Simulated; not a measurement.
# Na2Cl4Br6, a composed functional: a self-consistent calculation at fixed positions

Program: an electronic-structure code (development build), plane waves with its own PAW datasets. The cell is a known structure type with other elements put in, at an estimated volume. It was generated, and needn't be a real material.

## Input

Lengths are in Å, energies in eV and positions fractional. Keys for the starting density, mixing and convergence are left out.

```yaml
crystal:
  lattice:
    - [4.984128, 6.234578, 0.0]
    - [4.984128, -6.234578, 0.0]
    - [0.0, 0.0, -5.870343]
  atoms:
    - { symbol: Na, position: [0.678, 0.322, 0.75] }
    - { symbol: Na, position: [0.322, 0.678, 0.25] }
    - { symbol: Cl, position: [0.844, 0.844, 0.0] }
    - { symbol: Cl, position: [0.156, 0.156, 0.5] }
    - { symbol: Cl, position: [0.156, 0.156, 0.0] }
    - { symbol: Cl, position: [0.844, 0.844, 0.5] }
    - { symbol: Br, position: [0.1181, 0.8819, 0.75] }
    - { symbol: Br, position: [0.8819, 0.1181, 0.25] }
    - { symbol: Br, position: [0.596, 0.8332, 0.75] }
    - { symbol: Br, position: [0.404, 0.1668, 0.25] }
    - { symbol: Br, position: [0.8332, 0.596, 0.25] }
    - { symbol: Br, position: [0.1668, 0.404, 0.75] }
kpoints:
  mp_grid: { grid: [3, 3, 3], shift: [0.0, 0.0, 0.0] }
magnetization:
  spin_polarized: false
scf:
  occupations: { method: fermi_dirac }
  lower_state_search: "off"
hamiltonian:
  pseudopotentials: { kind: paw }
  xc: { exchange: { slater: 0.53, b88: 0.47 }, correlation: pbesol }
basis:
  ecutwfc: 420
```

## Result

- Free energy: -23523.5948 eV per cell, -1960.2996 eV per atom (its zero depends on the PAW datasets)
- Energy extrapolated to zero smearing: -23523.3442 eV per cell
- Valence electrons: 88
- k-points at the start of the run: 8
- Spin: not polarised

Electrons near each atom are the smooth valence density's integral over a sphere (radii in Å: Na 1.40, Cl 1.28, Br 1.40). The spheres may overlap, only waves up to 11 Å⁻¹ are summed, and the values aren't ionic charges.

| Atom | Electrons |
|---|---|
| Na 1 | 8.03 |
| Na 2 | 8.03 |
| Cl 3 | 6.21 |
| Cl 4 | 6.21 |
| Cl 5 | 6.21 |
| Cl 6 | 6.21 |
| Br 7 | 5.97 |
| Br 8 | 5.97 |
| Br 9 | 6.00 |
| Br 10 | 6.00 |
| Br 11 | 6.00 |
| Br 12 | 6.00 |

Long-wave Fourier components of the smooth valence density, as its integral over the cell times exp(-iG·r), in electrons:

| h k l | d, Å | Re | Im |
|---|---|---|---|
| 0 1 0 | 7.786 | 11.8 | 0.00 |
| 1 0 0 | 7.786 | 11.8 | 0.00 |
| 1 -1 0 | 6.235 | 16.4 | 0.00 |
| 1 1 0 | 4.984 | -1.29 | 0.00 |
| 0 1 1 | 4.687 | 3.93 | 0.00 |
| 0 1 -1 | 4.687 | -3.93 | 0.00 |
| 1 0 1 | 4.687 | -3.93 | 0.00 |
| 1 0 -1 | 4.687 | 3.93 | 0.00 |
| 1 -1 1 | 4.274 | 2.58 | 0.00 |
| 1 -1 -1 | 4.274 | -2.58 | 0.00 |
| 0 2 0 | 3.893 | -16.2 | 0.00 |
| 2 0 0 | 3.893 | -16.2 | 0.00 |
| 1 -2 0 | 3.836 | 21.3 | 0.00 |
| 2 -1 0 | 3.836 | 21.3 | 0.00 |

This state isn't known to be the ground state.
